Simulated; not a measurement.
# Nb4As6O4, PBE: a self-consistent calculation at fixed positions

Program: an electronic-structure code (development build), plane waves with its own PAW datasets. The cell is a known structure type with other elements put in, then strained and with its atoms displaced. It was generated, and needn't be a real material.

## Input

Lengths are in Å, energies in eV and positions fractional. Keys for the starting density, mixing and convergence are left out.

```yaml
crystal:
  lattice:
    - [5.758303, -0.108694, -0.01413]
    - [-0.156461, 6.654347, -0.01631]
    - [-2.580702, -2.557141, 6.777559]
  atoms:
    - { symbol: Nb, position: [0.582684, 0.664118, 0.688567] }
    - { symbol: Nb, position: [0.409206, 0.318477, 0.322561] }
    - { symbol: Nb, position: [0.891394, 0.809765, 0.322767] }
    - { symbol: Nb, position: [0.060073, 0.183141, 0.674711] }
    - { symbol: As, position: [0.903629, 0.743349, 0.981128] }
    - { symbol: As, position: [0.121341, 0.249059, 0.005397] }
    - { symbol: As, position: [0.430747, 0.03539, 0.770008] }
    - { symbol: As, position: [0.573075, 0.964321, 0.217743] }
    - { symbol: As, position: [0.320497, 0.503797, 0.795891] }
    - { symbol: As, position: [0.662658, 0.488482, 0.192367] }
    - { symbol: O, position: [0.784374, 0.357039, 0.61361] }
    - { symbol: O, position: [0.246782, 0.633069, 0.37733] }
    - { symbol: O, position: [0.853147, 0.866387, 0.593363] }
    - { symbol: O, position: [0.126946, 0.142493, 0.383695] }
kpoints:
  mp_grid: { grid: [4, 3, 3], shift: [0.5, 0.5, 0.5] }
magnetization:
  spin_polarized: false
scf:
  occupations: { method: fermi_dirac }
  lower_state_search: "off"
hamiltonian:
  pseudopotentials: { kind: paw }
  xc: pbe
basis:
  ecutwfc: 420
```

## Result

- Free energy: -49607.8638 eV per cell, -3543.4188 eV per atom (its zero depends on the PAW datasets)
- Energy extrapolated to zero smearing: -49607.7074 eV per cell
- Valence electrons: 166
- k-points at the start of the run: 18
- Spin: not polarised

Electrons near each atom are the smooth valence density's integral over a sphere (radii in Å: Nb 1.40, As 1.40, O 0.95). The spheres may overlap, only waves up to 11 Å⁻¹ are summed, and the values aren't ionic charges.

| Atom | Electrons |
|---|---|
| Nb 1 | 11.56 |
| Nb 2 | 11.45 |
| Nb 3 | 11.92 |
| Nb 4 | 11.87 |
| As 5 | 14.17 |
| As 6 | 14.25 |
| As 7 | 14.00 |
| As 8 | 14.27 |
| As 9 | 14.38 |
| As 10 | 14.37 |
| O 11 | 5.56 |
| O 12 | 5.47 |
| O 13 | 5.59 |
| O 14 | 5.52 |

Long-wave Fourier components of the smooth valence density, as its integral over the cell times exp(-iG·r), in electrons:

| h k l | d, Å | Re | Im |
|---|---|---|---|
| 0 0 1 | 6.765 | 3.90 | 0.97 |
| 0 1 0 | 6.200 | -2.85 | -1.36 |
| 0 1 -1 | 5.714 | -8.24 | 1.77 |
| 1 0 0 | 5.356 | -7.25 | 0.64 |
| 1 0 -1 | 5.232 | -13.6 | -4.37 |
| 1 -1 0 | 4.441 | 39.1 | 2.64 |
| 1 1 -1 | 4.246 | -33.2 | -0.92 |
| 0 1 1 | 3.919 | -1.05 | -0.09 |
| 1 -1 -1 | 3.790 | 17.9 | -1.44 |
| 1 1 0 | 3.752 | -23.3 | 0.91 |
| 1 -1 1 | 3.639 | -15.3 | -5.05 |
| 1 0 1 | 3.606 | 19.8 | 0.45 |
| 0 1 -2 | 3.559 | 3.26 | 0.68 |
| 1 0 -2 | 3.494 | 17.4 | -2.49 |

This state isn't known to be the ground state.
